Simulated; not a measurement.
# O9Sr3Hf3, r2SCAN: a self-consistent calculation at fixed positions

Program: an electronic-structure code (development build), plane waves with its own PAW datasets. The cell is a slab in vacuum. It was generated, and needn't be a real material.

## Input

Lengths are in Å, energies in eV and positions fractional. Keys for the starting density, mixing and convergence are left out.

```yaml
crystal:
  lattice:
    - [3.981946, 0.0, 0.0]
    - [0.070217, -3.970512, 0.0]
    - [0.0, 0.0, 24.503919]
  atoms:
    - { symbol: O, position: [0.512718, 0.00506, 0.045938] }
    - { symbol: O, position: [0.481767, 0.004227, 0.205182] }
    - { symbol: O, position: [0.45211, 0.995339, 0.370356] }
    - { symbol: O, position: [0.964833, 0.989937, 0.123389] }
    - { symbol: O, position: [0.97761, 0.993936, 0.286869] }
    - { symbol: O, position: [0.995702, 0.002108, 0.457884] }
    - { symbol: O, position: [0.989421, 0.503857, 0.038468] }
    - { symbol: O, position: [0.998482, 0.502278, 0.209258] }
    - { symbol: O, position: [0.976956, 0.473393, 0.369823] }
    - { symbol: Sr, position: [0.477687, 0.487101, 0.121454] }
    - { symbol: Sr, position: [0.495723, 0.495819, 0.286902] }
    - { symbol: Sr, position: [0.466568, 0.478235, 0.45433] }
    - { symbol: Hf, position: [0.009346, 0.027391, 0.0461] }
    - { symbol: Hf, position: [0.975951, 0.989913, 0.206902] }
    - { symbol: Hf, position: [0.995076, 0.979476, 0.372111] }
kpoints:
  mp_grid: { grid: [5, 5, 1], shift: [0.0, 0.0, 0.0] }
magnetization:
  spin_polarized: false
scf:
  occupations: { method: fermi_dirac }
  lower_state_search: "off"
hamiltonian:
  pseudopotentials: { kind: paw }
  xc: r2scan
basis:
  ecutwfc: 500
```

## Result

- Free energy: -63008.4698 eV per cell, -4200.5647 eV per atom (its zero depends on the PAW datasets)
- Energy extrapolated to zero smearing: -63008.4698 eV per cell
- Valence electrons: 162
- k-points at the start of the run: 13
- Spin: not polarised

Electrons near each atom are the smooth valence density's integral over a sphere (radii in Å: O 0.95, Sr 1.40, Hf 1.40). The spheres may overlap, only waves up to 11 Å⁻¹ are summed, and the values aren't ionic charges.

| Atom | Electrons |
|---|---|
| O 1 | 5.85 |
| O 2 | 5.87 |
| O 3 | 5.91 |
| O 4 | 5.88 |
| O 5 | 5.85 |
| O 6 | 5.65 |
| O 7 | 5.84 |
| O 8 | 5.88 |
| O 9 | 5.87 |
| Sr 10 | 8.03 |
| Sr 11 | 8.02 |
| Sr 12 | 7.96 |
| Hf 13 | 24.93 |
| Hf 14 | 25.06 |
| Hf 15 | 25.04 |

Long-wave Fourier components of the smooth valence density, as its integral over the cell times exp(-iG·r), in electrons:

| h k l | d, Å | Re | Im |
|---|---|---|---|
| 0 0 1 | 24.504 | 12.8 | -105 |
| 0 0 2 | 12.252 | -2.25 | -2.13 |
| 0 0 3 | 8.168 | 14.7 | -36.3 |
| 0 0 4 | 6.126 | -2.59 | -3.32 |
| 0 0 5 | 4.901 | 34.4 | -23.4 |
| 0 0 6 | 4.084 | -2.16 | -57.9 |
| 1 0 0 | 3.981 | 57.9 | 1.65 |
| 0 1 0 | 3.970 | 57.5 | -1.42 |
| 1 0 1 | 3.930 | 12.7 | -36.0 |
| 1 0 -1 | 3.930 | 7.56 | 39.0 |
| 0 1 1 | 3.919 | 11.5 | -41.4 |
| 0 1 -1 | 3.919 | 9.16 | 34.2 |
| 1 0 2 | 3.786 | 1.08 | -4.15 |
| 1 0 -2 | 3.786 | -2.55 | -3.44 |

This state isn't known to be the ground state.
